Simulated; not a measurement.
# Al2O4H2Ni2Se2Sb4, a composed functional: a self-consistent calculation at fixed positions

Program: an electronic-structure code (development build), plane waves with its own PAW datasets. The cell is a stack of two films. It was generated, and needn't be a real material.

## Input

Lengths are in Å, energies in eV and positions fractional. Keys for the starting density, mixing and convergence are left out.

```yaml
crystal:
  lattice:
    - [3.512381, 0.039883, -0.013409]
    - [-0.047854, -4.07715, 0.012383]
    - [-0.063621, -0.048967, 16.612268]
  atoms:
    - { symbol: Al, position: [0.6429, 0.351097, 0.093252], spin: 0.0 }
    - { symbol: Al, position: [0.136161, 0.827779, 0.214082], spin: 0.0 }
    - { symbol: O, position: [0.647886, 0.597709, 0.173649], spin: 0.0 }
    - { symbol: O, position: [0.14765, 0.559474, 0.063674], spin: 0.0 }
    - { symbol: O, position: [0.648061, 0.094361, 0.015361], spin: 0.0 }
    - { symbol: O, position: [0.146257, 0.071232, 0.128299], spin: 0.0 }
    - { symbol: H, position: [0.625751, 0.272284, 0.218619], spin: 0.0 }
    - { symbol: H, position: [0.173418, 0.857266, 0.097333], spin: 0.0 }
    - { symbol: Ni, position: [0.547112, 0.130902, 0.890967], spin: 2.0 }
    - { symbol: Ni, position: [0.026532, 0.662587, 0.890735], spin: 2.0 }
    - { symbol: Se, position: [0.525781, 0.63748, 0.722548], spin: 0.0 }
    - { symbol: Se, position: [0.032758, 0.140296, 0.335669], spin: 0.0 }
    - { symbol: Sb, position: [0.567203, 0.650601, 0.392309], spin: 0.0 }
    - { symbol: Sb, position: [0.067371, 0.137746, 0.653375], spin: 0.0 }
    - { symbol: Sb, position: [0.575783, 0.12419, 0.518022], spin: 0.0 }
    - { symbol: Sb, position: [0.03819, 0.623276, 0.519466], spin: 0.0 }
kpoints:
  mp_grid: { grid: [5, 5, 1], shift: [0.0, 0.0, 0.5] }
magnetization:
  spin_polarized: true
scf:
  occupations: { method: fermi_dirac, width: 0.0102 }
hamiltonian:
  pseudopotentials: { kind: paw }
  xc: { exchange: { slater: 0.59, b88: 0.41 }, correlation: pbe }
basis:
  ecutwfc: 420
```

## Result

- Free energy: -51135.3459 eV per cell, -3195.9591 eV per atom (its zero depends on the PAW datasets)
- Energy extrapolated to zero smearing: -51135.3430 eV per cell
- Valence electrons: 160
- k-points at the start of the run: 13
- Spin: collinear
- Total spin moment of the cell: about 2.2 μB

Electrons near each atom are the smooth valence density's integral over a sphere (radii in Å: Al 1.40, O 0.95, H 0.66, Ni 1.38, Se 1.40, Sb 1.40). The spheres may overlap, only waves up to 11 Å⁻¹ are summed, and the values aren't ionic charges. The spin moments are the program's own, from other spheres that don't overlap.

| Atom | Electrons | Spin moment, μB |
|---|---|---|
| Al 1 | 4.24 | 0.00 |
| Al 2 | 2.83 | 0.00 |
| O 3 | 5.71 | -0.04 |
| O 4 | 5.63 | 0.15 |
| O 5 | 5.56 | 0.31 |
| O 6 | 5.90 | 0.01 |
| H 7 | 0.49 | -0.06 |
| H 8 | 1.03 | 0.00 |
| Ni 9 | 17.07 | 0.92 |
| Ni 10 | 16.90 | 0.97 |
| Se 11 | 14.82 | -0.01 |
| Se 12 | 15.10 | -0.01 |
| Sb 13 | 13.29 | -0.01 |
| Sb 14 | 13.10 | -0.01 |
| Sb 15 | 13.62 | 0.00 |
| Sb 16 | 13.65 | 0.00 |

Long-wave Fourier components of the smooth valence density, as its integral over the cell times exp(-iG·r), in electrons:

| h k l | d, Å | Re | Im |
|---|---|---|---|
| 0 0 1 | 16.612 | -9.86 | 12.6 |
| 0 0 2 | 8.306 | 15.0 | 15.8 |
| 0 0 3 | 5.537 | -4.38 | 6.35 |
| 0 0 4 | 4.153 | -26.2 | 9.17 |
| 0 1 0 | 4.076 | 3.02 | 1.82 |
| 0 1 1 | 3.964 | -4.30 | -1.27 |
| 0 1 -1 | 3.954 | 6.54 | 3.56 |
| 0 1 2 | 3.668 | -1.63 | -1.44 |
| 0 1 -2 | 3.651 | 7.95 | -3.86 |
| 1 0 0 | 3.512 | 1.10 | 3.40 |
| 1 0 -1 | 3.441 | -2.00 | 6.92 |
| 1 0 1 | 3.430 | -2.15 | -9.53 |
| 0 0 5 | 3.322 | -46.3 | 13.0 |
| 0 1 3 | 3.292 | 22.2 | 2.54 |

This state isn't known to be the ground state.
